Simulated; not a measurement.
# SnRb2I6, r2SCAN: a self-consistent calculation at fixed positions

Program: an electronic-structure code (development build), plane waves with its own PAW datasets. The cell is strained, with displaced atoms. It was generated, and needn't be a real material.

## Input

Lengths are in Å, energies in eV and positions fractional. Keys for the starting density, mixing and convergence are left out.

```yaml
crystal:
  lattice:
    - [0.105045, 5.857377, 6.049105]
    - [6.174169, 0.122424, 6.031726]
    - [5.967454, 5.633283, 0.329139]
  atoms:
    - { symbol: Sn, position: [0.999382, 0.004195, 0.996739] }
    - { symbol: Rb, position: [0.249854, 0.246345, 0.253834] }
    - { symbol: Rb, position: [0.752648, 0.747916, 0.752861] }
    - { symbol: I, position: [0.764684, 0.240271, 0.237128] }
    - { symbol: I, position: [0.252181, 0.752579, 0.243209] }
    - { symbol: I, position: [0.236788, 0.753934, 0.757614] }
    - { symbol: I, position: [0.755311, 0.243463, 0.757671] }
    - { symbol: I, position: [0.242233, 0.239871, 0.765478] }
    - { symbol: I, position: [0.763657, 0.755583, 0.24642] }
kpoints:
  mp_grid: { grid: [3, 3, 3], shift: [0.0, 0.0, 0.5] }
magnetization:
  spin_polarized: false
scf:
  occupations: { method: fermi_dirac }
  lower_state_search: "off"
hamiltonian:
  pseudopotentials: { kind: paw }
  xc: r2scan
basis:
  ecutwfc: 500
```

## Result

- Free energy: -57771.6764 eV per cell, -6419.0752 eV per atom (its zero depends on the PAW datasets)
- Energy extrapolated to zero smearing: -57771.6731 eV per cell
- Valence electrons: 134
- k-points at the start of the run: 14
- Spin: not polarised

Electrons near each atom are the smooth valence density's integral over a sphere (radii in Å: Sn 1.40, Rb 1.40, I 1.40). The spheres may overlap, only waves up to 11 Å⁻¹ are summed, and the values aren't ionic charges.

| Atom | Electrons |
|---|---|
| Sn 1 | 12.10 |
| Rb 2 | 7.42 |
| Rb 3 | 7.42 |
| I 4 | 15.11 |
| I 5 | 15.10 |
| I 6 | 15.10 |
| I 7 | 15.12 |
| I 8 | 15.11 |
| I 9 | 15.11 |

Long-wave Fourier components of the smooth valence density, as the integral over the cell of the density times exp(-iG·r), in electrons:

| h k l | d, Å | Re | Im |
|---|---|---|---|
| 1 1 1 | 6.971 | 15.2 | -0.09 |
| 1 0 0 | 6.818 | 17.3 | -0.04 |
| 0 1 0 | 6.769 | 15.9 | -0.22 |
| 0 0 1 | 6.467 | 17.0 | 0.18 |
| 0 1 1 | 6.011 | 27.2 | -1.44 |
| 1 1 0 | 5.862 | 27.1 | -0.21 |
| 1 0 1 | 5.676 | 26.7 | 0.17 |
| 1 2 1 | 4.313 | -3.98 | -0.79 |
| 2 1 1 | 4.207 | -3.93 | 2.94 |
| 1 -1 0 | 4.168 | -3.93 | 0.68 |
| 1 0 -1 | 4.089 | -3.66 | -0.48 |
| 1 1 2 | 4.087 | -4.04 | -2.90 |
| 0 1 -1 | 3.959 | -3.87 | -1.63 |
| 1 2 2 | 3.652 | 8.61 | -0.36 |

This state isn't known to be the ground state.
